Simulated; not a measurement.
# Os2Ti2O5, PBE: a self-consistent calculation at fixed positions

Program: an electronic-structure code (development build), plane waves with its own PAW datasets. The cell is a crystal's, with a point defect. It was generated, and needn't be a real material.

## Input

Lengths are in Å, energies in eV and positions fractional. Keys for the starting density, mixing and convergence are left out.

```yaml
crystal:
  lattice:
    - [5.288224, 0.132824, 0.121201]
    - [-2.529083, 4.81429, -0.261759]
    - [0.035096, -3.468025, 4.909583]
  atoms:
    - { symbol: Os, position: [0.353442, 0.714562, 0.065055] }
    - { symbol: Os, position: [0.654273, 0.296145, 0.929863] }
    - { symbol: Ti, position: [0.159521, 0.304861, 0.452408] }
    - { symbol: Ti, position: [0.860983, 0.707089, 0.558228] }
    - { symbol: O, position: [0.224258, 0.790132, 0.730105] }
    - { symbol: O, position: [0.944504, 0.175016, 0.739994] }
    - { symbol: O, position: [0.430137, 0.483641, 0.259806] }
    - { symbol: O, position: [0.78733, 0.215936, 0.259434] }
    - { symbol: O, position: [0.053371, 0.826115, 0.262752] }
kpoints:
  mp_grid: { grid: [4, 5, 4], shift: [0.5, 0.0, 0.0] }
magnetization:
  spin_polarized: false
scf:
  occupations: { method: fermi_dirac }
  lower_state_search: "off"
hamiltonian:
  pseudopotentials: { kind: paw }
  xc: pbe
basis:
  ecutwfc: 420
```

## Result

- Free energy: -30602.5441 eV per cell, -3400.2827 eV per atom (its zero depends on the PAW datasets)
- Energy extrapolated to zero smearing: -30602.4212 eV per cell
- Valence electrons: 86
- k-points at the start of the run: 40
- Spin: not polarised

Electrons near each atom are the smooth valence density's integral over a sphere (radii in Å: Os 1.40, Ti 1.40, O 0.95). The spheres may overlap, only waves up to 11 Å⁻¹ are summed, and the values aren't ionic charges.

| Atom | Electrons |
|---|---|
| Os 1 | 14.45 |
| Os 2 | 14.51 |
| Ti 3 | 11.20 |
| Ti 4 | 11.19 |
| O 5 | 5.66 |
| O 6 | 5.69 |
| O 7 | 5.58 |
| O 8 | 5.63 |
| O 9 | 5.67 |

Long-wave Fourier components of the smooth valence density, as its integral over the cell times exp(-iG·r), in electrons:

| h k l | d, Å | Re | Im |
|---|---|---|---|
| 0 0 1 | 4.758 | 2.84 | -4.33 |
| 0 1 -1 | 4.731 | -3.31 | -5.01 |
| 1 0 0 | 4.503 | 3.72 | -2.58 |
| 1 -1 0 | 4.227 | -7.45 | 1.44 |
| 1 -1 1 | 3.985 | -14.5 | -4.62 |
| 1 0 -1 | 3.947 | -14.6 | -3.24 |
| 0 1 0 | 3.864 | -8.96 | -0.24 |
| 0 1 -2 | 3.005 | -30.0 | 2.17 |
| 1 0 1 | 2.854 | -23.0 | 5.08 |
| 1 1 -1 | 2.828 | 20.9 | 1.17 |
| 1 -2 1 | 2.700 | 18.3 | 4.48 |
| 1 -1 -1 | 2.699 | -21.4 | 4.03 |
| 2 -1 0 | 2.639 | 19.2 | -4.03 |
| 1 -1 2 | 2.514 | 4.48 | -0.27 |

This state isn't known to be the ground state.
